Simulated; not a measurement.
# Fe2Na2S2O2, PBE +U with spin-orbit coupling: a self-consistent calculation at fixed positions

Program: an electronic-structure code (development build), plane waves with its own PAW datasets. The cell is a known structure type with other elements put in, then strained and with its atoms displaced. It was generated, and needn't be a real material.

## Input

Lengths are in Å, energies in eV and positions fractional. Keys for the starting density, mixing and convergence are left out.

```yaml
crystal:
  lattice:
    - [1.872829, 3.291834, -0.03916]
    - [-1.852344, 3.280007, 0.018351]
    - [-0.173962, -0.036341, 11.621077]
  atoms:
    - { symbol: Fe, position: [0.988623, 0.037416, 0.446511], spin: 4, spin_axis: [-0.01497, -0.00313, 0.99988] }
    - { symbol: Fe, position: [0.979954, 0.990403, 0.932459], spin: -4, spin_axis: [-0.01497, -0.00313, 0.99988] }
    - { symbol: Na, position: [0.312675, 0.332758, 0.7056] }
    - { symbol: Na, position: [0.687979, 0.697397, 0.208673] }
    - { symbol: S, position: [0.667763, 0.691621, 0.524262] }
    - { symbol: S, position: [0.308002, 0.344679, 0.022976] }
    - { symbol: O, position: [0.008344, 0.998757, 0.270792] }
    - { symbol: O, position: [0.98271, 0.98306, 0.771257] }
kpoints:
  mp_grid: { grid: [6, 6, 2], shift: [0.5, 0.5, 0.5] }
magnetization:
  noncollinear: true
  spin_orbit: true
scf:
  occupations: { method: gaussian, width: 0.0407 }
hamiltonian:
  pseudopotentials: { kind: paw_fr }
  xc: pbe
  hubbard:
    sites: [{ species: Fe, l: d, u_eff: 1.11 }]
    projectors: all-electron-ortho-atomic
basis:
  ecutwfc: 420
```

## Result

- Free energy: -14873.5603 eV per cell, -1859.1950 eV per atom (its zero depends on the PAW datasets)
- Energy extrapolated to zero smearing: -14873.5593 eV per cell
- Valence electrons: 74
- k-points at the start of the run: 72
- Spin: spinor wavefunctions
- Total spin moment of the cell: about (0.0, 0.0, 0.0) μB

Electrons near each atom are the smooth valence density's integral over a sphere (radii in Å: Fe 1.40, Na 1.40, S 1.32, O 0.95). The spheres may overlap, only waves up to 11 Å⁻¹ are summed, and the values aren't ionic charges. The spin moments are the program's own, under a smooth weight round each atom that overlaps its neighbours', so an atom can show some of a neighbour's spin and they needn't add up to the total.

| Atom | Electrons | Spin moment (x, y, z), μB |
|---|---|---|
| Fe 1 | 15.30 | -0.19, 0.02, 3.56 |
| Fe 2 | 15.44 | 0.19, -0.04, -3.62 |
| Na 3 | 8.40 | 0.00, 0.00, -0.02 |
| Na 4 | 8.41 | 0.00, 0.00, 0.03 |
| S 5 | 5.45 | -0.02, 0.00, 0.33 |
| S 6 | 5.38 | 0.02, 0.00, -0.33 |
| O 7 | 5.49 | -0.03, 0.00, 0.63 |
| O 8 | 5.56 | 0.04, -0.01, -0.68 |

Eigenvalues of the Hubbard occupation matrices (spin and orbital together):

- Fe 1 3d: 0.14 0.19 0.29 0.31 0.33 0.99 0.99 0.99 1.00 1.00
- Fe 2 3d: 0.13 0.15 0.29 0.32 0.33 0.98 0.99 1.00 1.00 1.00

Long-wave Fourier components of the smooth valence density, as its integral over the cell times exp(-iG·r), in electrons:

| h k l | d, Å | Re | Im |
|---|---|---|---|
| 0 0 1 | 11.617 | -0.65 | 1.25 |
| 0 0 2 | 5.808 | 4.94 | 11.4 |
| 0 0 3 | 3.872 | -2.73 | 1.80 |
| 1 1 0 | 3.286 | 19.5 | 2.12 |
| 1 0 0 | 3.248 | 25.0 | 2.39 |
| 0 1 0 | 3.231 | 24.0 | -0.61 |
| 1 1 -1 | 3.167 | 11.1 | 4.15 |
| 1 1 1 | 3.157 | -12.0 | 7.57 |
| 1 0 -1 | 3.153 | -10.3 | -2.03 |
| 0 1 1 | 3.132 | 9.19 | 1.46 |
| 1 0 1 | 3.105 | 10.3 | -0.28 |
| 0 1 -1 | 3.095 | -9.78 | 1.58 |
| 0 0 4 | 2.904 | 19.2 | 26.0 |
| 1 0 -2 | 2.872 | 11.4 | -19.4 |

This state isn't known to be the ground state.
